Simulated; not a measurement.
# P8Nd4Mo4, PBE: a self-consistent calculation at fixed positions

Program: an electronic-structure code (development build), plane waves with its own PAW datasets. The cell is a known structure type with other elements put in, then strained and with its atoms displaced. It was generated, and needn't be a real material.

## Input

Lengths are in Å, energies in eV and positions fractional. Keys for the starting density, mixing and convergence are left out.

```yaml
crystal:
  lattice:
    - [6.514661, -0.004745, -9.1e-05]
    - [-0.002741, 3.776026, -0.001479]
    - [-0.000179, -0.004999, 12.723828]
  atoms:
    - { symbol: P, position: [0.150794, 0.258583, 0.759998] }
    - { symbol: P, position: [0.364086, 0.763401, 0.257715] }
    - { symbol: P, position: [0.641313, 0.254399, 0.748943] }
    - { symbol: P, position: [0.850154, 0.741268, 0.24428] }
    - { symbol: P, position: [0.748712, 0.223609, 0.002153] }
    - { symbol: P, position: [0.744731, 0.738711, 0.50479] }
    - { symbol: P, position: [0.245842, 0.256524, 0.498945] }
    - { symbol: P, position: [0.260879, 0.761019, 0.995925] }
    - { symbol: Nd, position: [0.070143, 0.251803, 0.149633] }
    - { symbol: Nd, position: [0.410408, 0.764643, 0.659142] }
    - { symbol: Nd, position: [0.576908, 0.230578, 0.354141] }
    - { symbol: Nd, position: [0.926455, 0.769087, 0.848469] }
    - { symbol: Mo, position: [0.419413, 0.257519, 0.895551] }
    - { symbol: Mo, position: [0.09247, 0.731528, 0.404737] }
    - { symbol: Mo, position: [0.9186, 0.263878, 0.588539] }
    - { symbol: Mo, position: [0.59088, 0.789078, 0.098715] }
kpoints:
  mp_grid: { grid: [3, 5, 2], shift: [0.0, 0.0, 0.0] }
magnetization:
  spin_polarized: false
scf:
  occupations: { method: fermi_dirac }
  lower_state_search: "off"
hamiltonian:
  pseudopotentials: { kind: paw }
  xc: pbe
basis:
  ecutwfc: 420
```

## Result

- Free energy: -55201.7202 eV per cell, -3450.1075 eV per atom (its zero depends on the PAW datasets)
- Energy extrapolated to zero smearing: -55200.6772 eV per cell
- Valence electrons: 152
- k-points at the start of the run: 16
- Spin: not polarised

Electrons near each atom are the smooth valence density's integral over a sphere (radii in Å: P 1.39, Nd 1.40, Mo 1.40). The spheres may overlap, only waves up to 11 Å⁻¹ are summed, and the values aren't ionic charges.

| Atom | Electrons |
|---|---|
| P 1 | 4.85 |
| P 2 | 4.78 |
| P 3 | 4.83 |
| P 4 | 4.78 |
| P 5 | 4.83 |
| P 6 | 4.77 |
| P 7 | 4.87 |
| P 8 | 4.72 |
| Nd 9 | 11.65 |
| Nd 10 | 11.68 |
| Nd 11 | 11.69 |
| Nd 12 | 11.68 |
| Mo 13 | 12.68 |
| Mo 14 | 12.57 |
| Mo 15 | 12.59 |
| Mo 16 | 12.65 |

Long-wave Fourier components of the smooth valence density, as its integral over the cell times exp(-iG·r), in electrons:

| h k l | d, Å | Re | Im |
|---|---|---|---|
| 0 0 1 | 12.724 | -0.46 | 0.81 |
| 1 0 0 | 6.515 | -0.12 | -0.54 |
| 0 0 2 | 6.362 | 1.63 | 1.72 |
| 1 0 -1 | 5.799 | -12.2 | 1.99 |
| 1 0 1 | 5.799 | -7.97 | 0.60 |
| 1 0 -2 | 4.552 | -2.33 | 3.13 |
| 1 0 2 | 4.551 | 7.01 | -0.18 |
| 0 0 3 | 4.241 | -3.98 | -2.42 |
| 0 1 0 | 3.776 | 2.87 | -0.34 |
| 0 1 -1 | 3.621 | -0.90 | 1.47 |
| 0 1 1 | 3.619 | 7.71 | -0.46 |
| 1 0 -3 | 3.554 | -19.3 | -3.35 |
| 1 0 3 | 3.554 | -20.8 | 0.53 |
| 1 -1 0 | 3.269 | -4.59 | 1.90 |

This state isn't known to be the ground state.
